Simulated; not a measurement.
# Mn2As2, PBEsol with spin-orbit coupling: a self-consistent calculation at fixed positions

Program: an electronic-structure code (development build), plane waves with its own PAW datasets. The cell is a known structure type with other elements put in, at an estimated volume. It was generated, and needn't be a real material.

## Input

Lengths are in Å, energies in eV and positions fractional. Keys for the starting density, mixing and convergence are left out.

```yaml
crystal:
  lattice:
    - [1.850423, 3.205022, 0.0]
    - [-1.850423, 3.205022, 0.0]
    - [0.0, 0.0, 5.146456]
  atoms:
    - { symbol: Mn, position: [0.0, 0.0, 0.0], spin: 4.29, spin_axis: [0.84427, -0.53093, -0.07292] }
    - { symbol: Mn, position: [0.0, 0.0, 0.5], spin: 4.29, spin_axis: [-0.42925, -0.75141, 0.50112] }
    - { symbol: As, position: [0.33333, 0.33334, 0.25] }
    - { symbol: As, position: [0.66666, 0.66667, 0.75] }
kpoints:
  mp_grid: { grid: [6, 6, 4], shift: [0.0, 0.0, 0.5] }
magnetization:
  noncollinear: true
  spin_orbit: true
scf:
  occupations: { method: gaussian, width: 0.2118 }
hamiltonian:
  pseudopotentials: { kind: paw_fr }
  xc: pbesol
basis:
  ecutwfc: 420
```

## Result

The moments were held by a constraint that the input above leaves out: spin_locking {"lock_directions": true}.

- Free energy: -17364.9400 eV per cell, -4341.2350 eV per atom (its zero depends on the PAW datasets)
- Energy extrapolated to zero smearing: -17364.9105 eV per cell
- Valence electrons: 60
- k-points at the start of the run: 72
- Spin: spinor wavefunctions
- Total spin moment of the cell: about (1.0, -3.2, 1.1) μB

Electrons near each atom are the smooth valence density's integral over a sphere (radii in Å: Mn 1.40, As 1.40). The spheres may overlap, only waves up to 11 Å⁻¹ are summed, and the values aren't ionic charges. The spin moments are the program's own, under a smooth weight round each atom that overlaps its neighbours', so an atom can show some of a neighbour's spin and they needn't add up to the total.

| Atom | Electrons | Spin moment (x, y, z), μB |
|---|---|---|
| Mn 1 | 14.78 | 1.98, -1.26, -0.16 |
| Mn 2 | 14.78 | -0.99, -1.77, 1.18 |
| As 3 | 14.31 | -0.01, 0.02, -0.01 |
| As 4 | 14.31 | -0.01, 0.02, -0.01 |

Long-wave Fourier components of the smooth valence density, as its integral over the cell times exp(-iG·r), in electrons:

| h k l | d, Å | Re | Im |
|---|---|---|---|
| 0 1 0 | 3.205 | 11.2 | 0.00 |
| 1 0 0 | 3.205 | 11.2 | 0.00 |
| 1 1 0 | 3.205 | 11.2 | 0.00 |
| 0 1 1 | 2.721 | -16.2 | 0.00 |
| 0 1 -1 | 2.721 | 16.2 | 0.00 |
| 1 0 1 | 2.721 | -16.2 | 0.00 |
| 1 0 -1 | 2.721 | 16.2 | 0.00 |
| 1 1 1 | 2.721 | 16.2 | 0.00 |
| 1 1 -1 | 2.721 | -16.2 | 0.00 |
| 0 0 2 | 2.573 | 0.63 | 0.00 |
| 0 1 2 | 2.006 | 22.1 | 0.00 |
| 0 1 -2 | 2.006 | 22.1 | 0.00 |
| 1 0 2 | 2.006 | 22.1 | 0.00 |
| 1 0 -2 | 2.006 | 22.1 | 0.00 |
